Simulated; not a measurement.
# Si8Hf8S8, r2SCAN: a self-consistent calculation at fixed positions

Program: an electronic-structure code (development build), plane waves with its own PAW datasets. The cell is a crystal's, with a point defect. It was generated, and needn't be a real material.

## Input

Lengths are in Å, energies in eV and positions fractional. Keys for the starting density, mixing and convergence are left out.

```yaml
crystal:
  lattice:
    - [7.133817, 0.071795, 0.022266]
    - [0.071795, 7.223449, -0.065276]
    - [0.025302, -0.074177, 8.231093]
  atoms:
    - { symbol: Si, position: [0.003301, 0.996468, 0.994799] }
    - { symbol: Si, position: [0.012823, 0.498193, 0.001056] }
    - { symbol: Hf, position: [0.497815, 0.991082, 0.986827] }
    - { symbol: Si, position: [0.502496, 0.499064, 0.001223] }
    - { symbol: Si, position: [0.250594, 0.260573, 0.004233] }
    - { symbol: Si, position: [0.243122, 0.745642, 0.9964] }
    - { symbol: Si, position: [0.755108, 0.239941, 0.995597] }
    - { symbol: Si, position: [0.740275, 0.751284, 0.99142] }
    - { symbol: S, position: [0.999663, 0.24815, 0.613283] }
    - { symbol: S, position: [0.001532, 0.759482, 0.61297] }
    - { symbol: S, position: [0.502243, 0.259061, 0.604462] }
    - { symbol: S, position: [0.503472, 0.744196, 0.607636] }
    - { symbol: S, position: [0.250541, 0.999789, 0.385626] }
    - { symbol: S, position: [0.234829, 0.494842, 0.390506] }
    - { symbol: S, position: [0.741179, 0.99779, 0.377067] }
    - { symbol: S, position: [0.747299, 0.511563, 0.388602] }
    - { symbol: Hf, position: [0.001525, 0.24955, 0.274293] }
    - { symbol: Hf, position: [0.007143, 0.744936, 0.266498] }
    - { symbol: Si, position: [0.49468, 0.256711, 0.266668] }
    - { symbol: Hf, position: [0.499101, 0.743439, 0.269451] }
    - { symbol: Hf, position: [0.24703, 0.005509, 0.722329] }
    - { symbol: Hf, position: [0.258057, 0.495545, 0.741114] }
    - { symbol: Hf, position: [0.763332, 0.981976, 0.735187] }
    - { symbol: Hf, position: [0.750605, 0.488775, 0.719566] }
kpoints:
  mp_grid: { grid: [3, 3, 3], shift: [0.5, 0.5, 0.5] }
magnetization:
  spin_polarized: false
scf:
  occupations: { method: fermi_dirac }
  lower_state_search: "off"
hamiltonian:
  pseudopotentials: { kind: paw }
  xc: r2scan
basis:
  ecutwfc: 500
```

## Result

- Free energy: -138244.0481 eV per cell, -5760.1687 eV per atom (its zero depends on the PAW datasets)
- Energy extrapolated to zero smearing: -138243.9334 eV per cell
- Valence electrons: 288
- k-points at the start of the run: 14
- Spin: not polarised

Electrons near each atom are the smooth valence density's integral over a sphere (radii in Å: Si 1.40, Hf 1.40, S 1.32). The spheres may overlap, only waves up to 11 Å⁻¹ are summed, and the values aren't ionic charges.

| Atom | Electrons |
|---|---|
| Si 1 | 3.55 |
| Si 2 | 3.57 |
| Hf 3 | 24.44 |
| Si 4 | 3.52 |
| Si 5 | 3.65 |
| Si 6 | 3.72 |
| Si 7 | 3.56 |
| Si 8 | 3.69 |
| S 9 | 5.49 |
| S 10 | 5.48 |
| S 11 | 5.41 |
| S 12 | 5.45 |
| S 13 | 5.44 |
| S 14 | 5.44 |
| S 15 | 5.40 |
| S 16 | 5.45 |
| Hf 17 | 23.84 |
| Hf 18 | 23.88 |
| Si 19 | 2.94 |
| Hf 20 | 23.91 |
| Hf 21 | 23.95 |
| Hf 22 | 23.92 |
| Hf 23 | 24.02 |
| Hf 24 | 23.87 |

Long-wave Fourier components of the smooth valence density, as the integral over the cell of the density times exp(-iG·r), in electrons:

| h k l | d, Å | Re | Im |
|---|---|---|---|
| 0 0 1 | 8.230 | -6.61 | 22.5 |
| 0 1 0 | 7.221 | 18.7 | 21.9 |
| 1 0 0 | 7.133 | 1.38 | -2.00 |
| 0 1 -1 | 5.478 | -0.21 | -3.21 |
| 1 0 1 | 5.407 | -23.8 | -21.4 |
| 0 1 1 | 5.380 | 39.8 | 3.25 |
| 1 0 -1 | 5.373 | -21.2 | 18.4 |
| 1 1 0 | 5.126 | -17.8 | -20.6 |
| 1 -1 0 | 5.024 | -13.7 | 20.8 |
| 1 1 -1 | 4.367 | 0.05 | 7.59 |
| 1 1 1 | 4.335 | -37.7 | 6.08 |
| 1 -1 1 | 4.322 | -1.22 | 7.34 |
| 1 -1 -1 | 4.256 | -37.8 | -1.67 |
| 0 0 2 | 4.115 | -100 | -0.84 |

This state isn't known to be the ground state.
